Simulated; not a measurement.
# Cr2Cl4H, r2SCAN: a self-consistent calculation at fixed positions

Program: an electronic-structure code (development build), plane waves with its own PAW datasets. The cell is a crystal's, with a point defect. It was generated, and needn't be a real material. It carries a charge of +1 e.

## Input

Lengths are in Å, energies in eV and positions fractional. Keys for the starting density, mixing and convergence are left out.

```yaml
crystal:
  lattice:
    - [5.915517, 0.008978, 0.017168]
    - [0.009955, 6.726909, -0.042121]
    - [0.010024, -0.02218, 3.584015]
  atoms:
    - { symbol: Cr, position: [0.003603, 0.011797, 0.979878], spin: 3.0 }
    - { symbol: Cr, position: [0.495746, 0.503395, 0.490451], spin: 3.0 }
    - { symbol: Cl, position: [0.258632, 0.353124, 0.989467] }
    - { symbol: Cl, position: [0.719011, 0.646132, 0.007811] }
    - { symbol: Cl, position: [0.770601, 0.140429, 0.514254] }
    - { symbol: Cl, position: [0.241414, 0.876618, 0.52388] }
    - { symbol: H, position: [0.511102, 0.013057, 0.914171] }
kpoints:
  mp_grid: { grid: [3, 3, 5], shift: [0.0, 0.0, 0.0] }
magnetization:
  spin_polarized: true
scf:
  occupations: { method: fermi_dirac }
hamiltonian:
  pseudopotentials: { kind: paw }
  xc: r2scan
total_charge: 1
basis:
  ecutwfc: 500
```

## Result

- Free energy: -11126.0242 eV per cell, -1589.4320 eV per atom (its zero depends on the PAW datasets)
- Energy extrapolated to zero smearing: -11125.9631 eV per cell
- Valence electrons: 56
- k-points at the start of the run: 23
- Spin: collinear
- Total spin moment of the cell: about 8.0 μB

Electrons near each atom are the smooth valence density's integral over a sphere (radii in Å: Cr 1.40, Cl 1.28, H 0.66). The spheres may overlap, only waves up to 11 Å⁻¹ are summed, and the values aren't ionic charges. The spin moments are the program's own, from other spheres that don't overlap.

| Atom | Electrons | Spin moment, μB |
|---|---|---|
| Cr 1 | 12.83 | 3.24 |
| Cr 2 | 12.73 | 3.30 |
| Cl 3 | 6.18 | -0.04 |
| Cl 4 | 6.19 | -0.03 |
| Cl 5 | 6.19 | -0.02 |
| Cl 6 | 6.18 | -0.03 |
| H 7 | 0.41 | 0.51 |

Long-wave Fourier components of the smooth valence density, as the integral over the cell of the density times exp(-iG·r), in electrons:

| h k l | d, Å | Re | Im |
|---|---|---|---|
| 0 1 0 | 6.726 | 1.62 | -1.18 |
| 1 0 0 | 5.915 | -1.18 | -0.70 |
| 1 1 0 | 4.449 | 22.3 | -2.20 |
| 1 -1 0 | 4.435 | 23.5 | 1.58 |
| 0 0 1 | 3.584 | 0.55 | 2.14 |
| 0 2 0 | 3.363 | 17.5 | -1.94 |
| 0 1 -1 | 3.179 | 9.54 | -3.36 |
| 0 1 1 | 3.147 | 10.2 | 1.99 |
| 1 0 1 | 3.073 | 17.2 | 1.61 |
| 1 0 -1 | 3.057 | 15.9 | -1.59 |
| 2 0 0 | 2.958 | 5.79 | -0.44 |
| 1 2 0 | 2.928 | 12.6 | -1.72 |
| 1 -2 0 | 2.920 | -13.3 | -0.37 |
| 1 -1 1 | 2.805 | 9.02 | 0.30 |

This state isn't known to be the ground state.
